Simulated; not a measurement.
# B3NaBa4N6, PBE: a self-consistent calculation at fixed positions

Program: an electronic-structure code (development build), plane waves with its own PAW datasets. The cell is strained, with displaced atoms. It was generated, and needn't be a real material.

## Input

Lengths are in Å, energies in eV and positions fractional. Keys for the starting density, mixing and convergence are left out.

```yaml
crystal:
  lattice:
    - [-3.762006, 3.956218, 4.161463]
    - [3.583952, -3.791654, 3.818846]
    - [3.927585, 3.957233, -3.996899]
  atoms:
    - { symbol: B, position: [0.998265, 0.496057, 0.49223] }
    - { symbol: B, position: [0.48772, 0.993823, 0.494116] }
    - { symbol: B, position: [0.48524, 0.48938, 0.983676] }
    - { symbol: Na, position: [0.001074, 0.995821, 0.995189] }
    - { symbol: Ba, position: [0.495628, 0.49947, 0.485993] }
    - { symbol: Ba, position: [0.49308, 0.995902, 0.000132] }
    - { symbol: Ba, position: [0.997457, 0.999606, 0.506948] }
    - { symbol: Ba, position: [0.01536, 0.507837, 0.009827] }
    - { symbol: "N", position: [0.995773, 0.332922, 0.3282] }
    - { symbol: "N", position: [0.32121, 0.994398, 0.326658] }
    - { symbol: "N", position: [0.998389, 0.667958, 0.672064] }
    - { symbol: "N", position: [0.6816, 0.002224, 0.685106] }
    - { symbol: "N", position: [0.342239, 0.332426, 0.987108] }
    - { symbol: "N", position: [0.667982, 0.676451, 0.992608] }
kpoints:
  mp_grid: { grid: [3, 4, 3], shift: [0.0, 0.5, 0.0] }
magnetization:
  spin_polarized: false
scf:
  occupations: { method: fermi_dirac }
  lower_state_search: "off"
hamiltonian:
  pseudopotentials: { kind: paw }
  xc: pbe
basis:
  ecutwfc: 420
```

## Result

- Free energy: -28067.9810 eV per cell, -2004.8558 eV per atom (its zero depends on the PAW datasets)
- Energy extrapolated to zero smearing: -28067.9810 eV per cell
- Valence electrons: 88
- k-points at the start of the run: 18
- Spin: not polarised

Electrons near each atom are the smooth valence density's integral over a sphere (radii in Å: B 1.15, Na 1.40, Ba 1.40, N 1.02). The spheres may overlap, only waves up to 11 Å⁻¹ are summed, and the values aren't ionic charges.

| Atom | Electrons |
|---|---|
| B 1 | 4.99 |
| B 2 | 4.02 |
| B 3 | 4.64 |
| Na 4 | 8.40 |
| Ba 5 | 7.42 |
| Ba 6 | 7.44 |
| Ba 7 | 7.42 |
| Ba 8 | 7.44 |
| N 9 | 5.23 |
| N 10 | 5.10 |
| N 11 | 5.10 |
| N 12 | 4.90 |
| N 13 | 5.28 |
| N 14 | 4.95 |

Long-wave Fourier components of the smooth valence density, as the integral over the cell of the density times exp(-iG·r), in electrons:

| h k l | d, Å | Re | Im |
|---|---|---|---|
| 1 0 0 | 5.736 | 6.32 | -1.05 |
| 1 0 -1 | 5.595 | 5.60 | -0.79 |
| 0 0 1 | 5.565 | 6.73 | 0.34 |
| 0 1 -1 | 5.494 | 6.37 | -0.60 |
| 0 1 0 | 5.337 | 6.02 | 0.87 |
| 1 -1 0 | 5.323 | 6.20 | 0.15 |
| 1 1 -1 | 3.984 | 4.77 | 1.17 |
| 1 -1 1 | 3.951 | 3.86 | 1.42 |
| 1 -1 -1 | 3.750 | 4.83 | -1.34 |
| 2 0 -1 | 3.290 | -4.99 | -0.39 |
| 1 0 1 | 3.271 | -7.00 | -0.27 |
| 1 1 -2 | 3.247 | -5.18 | -0.24 |
| 0 1 -2 | 3.232 | -6.33 | 1.03 |
| 1 1 0 | 3.232 | -5.20 | 0.81 |

This state isn't known to be the ground state.
